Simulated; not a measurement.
# V2Cl2O2, r2SCAN with spin-orbit coupling: a self-consistent calculation at fixed positions

Program: an electronic-structure code (development build), plane waves with its own PAW datasets. The cell is strained, with displaced atoms. It was generated, and needn't be a real material.

## Input

Lengths are in Å, energies in eV and positions fractional. Keys for the starting density, mixing and convergence are left out.

```yaml
crystal:
  lattice:
    - [3.83488, -0.004742, -0.009474]
    - [-0.00414, 3.362014, -0.005606]
    - [-0.019825, -0.013436, 8.048088]
  atoms:
    - { symbol: V, position: [0.98125, 0.501715, 0.101486], spin: 2, spin_axis: [1.0, -0.00124, -0.00247] }
    - { symbol: V, position: [0.491033, 0.96668, 0.87839], spin: 2, spin_axis: [1.0, -0.00124, -0.00247] }
    - { symbol: Cl, position: [0.971032, 0.051006, 0.32008] }
    - { symbol: Cl, position: [0.554959, 0.476252, 0.678912] }
    - { symbol: O, position: [0.009227, 0.050242, 0.934943] }
    - { symbol: O, position: [0.533747, 0.540932, 0.022625] }
kpoints:
  mp_grid: { grid: [5, 5, 3], shift: [0.5, 0.5, 0.0] }
magnetization:
  noncollinear: true
  spin_orbit: true
scf:
  occupations: { method: fermi_dirac }
hamiltonian:
  pseudopotentials: { kind: paw_fr }
  xc: r2scan
basis:
  ecutwfc: 500
```

## Result

- Free energy: -9143.2015 eV per cell, -1523.8669 eV per atom (its zero depends on the PAW datasets)
- Energy extrapolated to zero smearing: -9143.1767 eV per cell
- Valence electrons: 52
- k-points at the start of the run: 75
- Spin: spinor wavefunctions
- Total spin moment of the cell: about (4.0, 0.0, 0.0) μB

Electrons near each atom are the smooth valence density's integral over a sphere (radii in Å: V 1.40, Cl 1.28, O 0.95). The spheres may overlap, only waves up to 11 Å⁻¹ are summed, and the values aren't ionic charges. The spin moments are the program's own, under a smooth weight round each atom that overlaps its neighbours', so an atom can show some of a neighbour's spin and they needn't add up to the total.

| Atom | Electrons | Spin moment (x, y, z), μB |
|---|---|---|
| V 1 | 12.50 | 1.80, 0.00, 0.00 |
| V 2 | 12.77 | 1.65, 0.00, 0.00 |
| Cl 3 | 6.26 | 0.04, 0.00, 0.00 |
| Cl 4 | 6.31 | 0.04, 0.00, 0.00 |
| O 5 | 5.77 | 0.24, 0.00, 0.00 |
| O 6 | 5.84 | 0.32, 0.00, 0.00 |

Long-wave Fourier components of the smooth valence density, as its integral over the cell times exp(-iG·r), in electrons:

| h k l | d, Å | Re | Im |
|---|---|---|---|
| 0 0 1 | 8.048 | 23.7 | 2.62 |
| 0 0 2 | 4.024 | 5.65 | 2.71 |
| 1 0 0 | 3.835 | 0.27 | 3.76 |
| 1 0 -1 | 3.469 | -0.25 | 16.6 |
| 1 0 1 | 3.455 | 1.10 | -15.8 |
| 0 1 0 | 3.362 | -0.44 | -0.24 |
| 0 1 -1 | 3.106 | -0.10 | -4.63 |
| 0 1 1 | 3.099 | -2.12 | 8.44 |
| 1 0 -2 | 2.783 | -1.42 | 6.33 |
| 1 0 2 | 2.769 | 2.88 | -6.55 |
| 0 0 3 | 2.683 | 3.31 | 0.76 |
| 0 1 -2 | 2.584 | -3.01 | -21.1 |
| 0 1 2 | 2.576 | -2.84 | 23.2 |
| 1 -1 0 | 2.531 | -1.96 | 1.41 |

This state isn't known to be the ground state.
